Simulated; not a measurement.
# Fe2O4, PBE +U: a self-consistent calculation at fixed positions

Program: an electronic-structure code (development build), plane waves with its own PAW datasets. The cell is a known structure type with other elements put in, at an estimated volume. It was generated, and needn't be a real material.

## Input

Lengths are in Å, energies in eV and positions fractional. Keys for the starting density, mixing and convergence are left out.

```yaml
crystal:
  lattice:
    - [4.4584755, 0.0, 0.0]
    - [0.0, 4.4584755, 0.0]
    - [0.0, 0.0, 2.93078635]
  atoms:
    - { symbol: Fe, position: [0.0, 0.0, 0.0], spin: 4.0 }
    - { symbol: Fe, position: [0.5, 0.5, 0.5], spin: -4.0 }
    - { symbol: O, position: [0.304, 0.304, 0.0] }
    - { symbol: O, position: [0.696, 0.696, 0.0] }
    - { symbol: O, position: [0.804, 0.196, 0.5] }
    - { symbol: O, position: [0.196, 0.804, 0.5] }
kpoints:
  mp_grid: { grid: [4, 4, 6], shift: [0.0, 0.0, 0.5] }
magnetization:
  spin_polarized: true
scf:
  occupations: { method: fermi_dirac, width: 0.0113 }
hamiltonian:
  pseudopotentials: { kind: paw }
  xc: pbe
  hubbard:
    projectors: all-electron-ortho-atomic
    sites: [{ species: Fe, l: d, u_eff: 4.33 }]
basis:
  ecutwfc: 420
```

## Result

- Free energy: -11222.0746 eV per cell, -1870.3458 eV per atom (its zero depends on the PAW datasets)
- Energy extrapolated to zero smearing: -11222.0739 eV per cell
- Valence electrons: 56
- k-points at the start of the run: 21
- Spin: collinear
- Total spin moment of the cell: about -8.0 μB

Electrons near each atom are the smooth valence density's integral over a sphere (radii in Å: Fe 1.40, O 0.95). The spheres may overlap, only waves up to 11 Å⁻¹ are summed, and the values aren't ionic charges. The spin moments are the program's own, from other spheres that don't overlap.

| Atom | Electrons | Spin moment, μB |
|---|---|---|
| Fe 1 | 16.52 | -3.47 |
| Fe 2 | 16.52 | -3.47 |
| O 3 | 5.70 | -0.07 |
| O 4 | 5.70 | -0.07 |
| O 5 | 5.70 | -0.07 |
| O 6 | 5.70 | -0.07 |

Long-wave Fourier components of the smooth valence density, as its integral over the cell times exp(-iG·r), in electrons:

| h k l | d, Å | Re | Im |
|---|---|---|---|
| 1 1 0 | 3.153 | 24.7 | 0.00 |
| 1 -1 0 | 3.153 | 24.7 | 0.00 |
| 0 1 1 | 2.449 | 14.5 | 0.00 |
| 0 1 -1 | 2.449 | 14.5 | 0.00 |
| 1 0 1 | 2.449 | 14.5 | 0.00 |
| 1 0 -1 | 2.449 | 14.5 | 0.00 |
| 0 2 0 | 2.229 | 7.63 | 0.00 |
| 2 0 0 | 2.229 | 7.63 | 0.00 |
| 1 1 1 | 2.147 | -11.8 | 0.00 |
| 1 1 -1 | 2.147 | -11.8 | 0.00 |
| 1 -1 1 | 2.147 | 11.8 | 0.00 |
| 1 -1 -1 | 2.147 | 11.8 | 0.00 |
| 1 2 0 | 1.994 | 7.13 | 0.00 |
| 1 -2 0 | 1.994 | -7.13 | 0.00 |

This state isn't known to be the ground state.
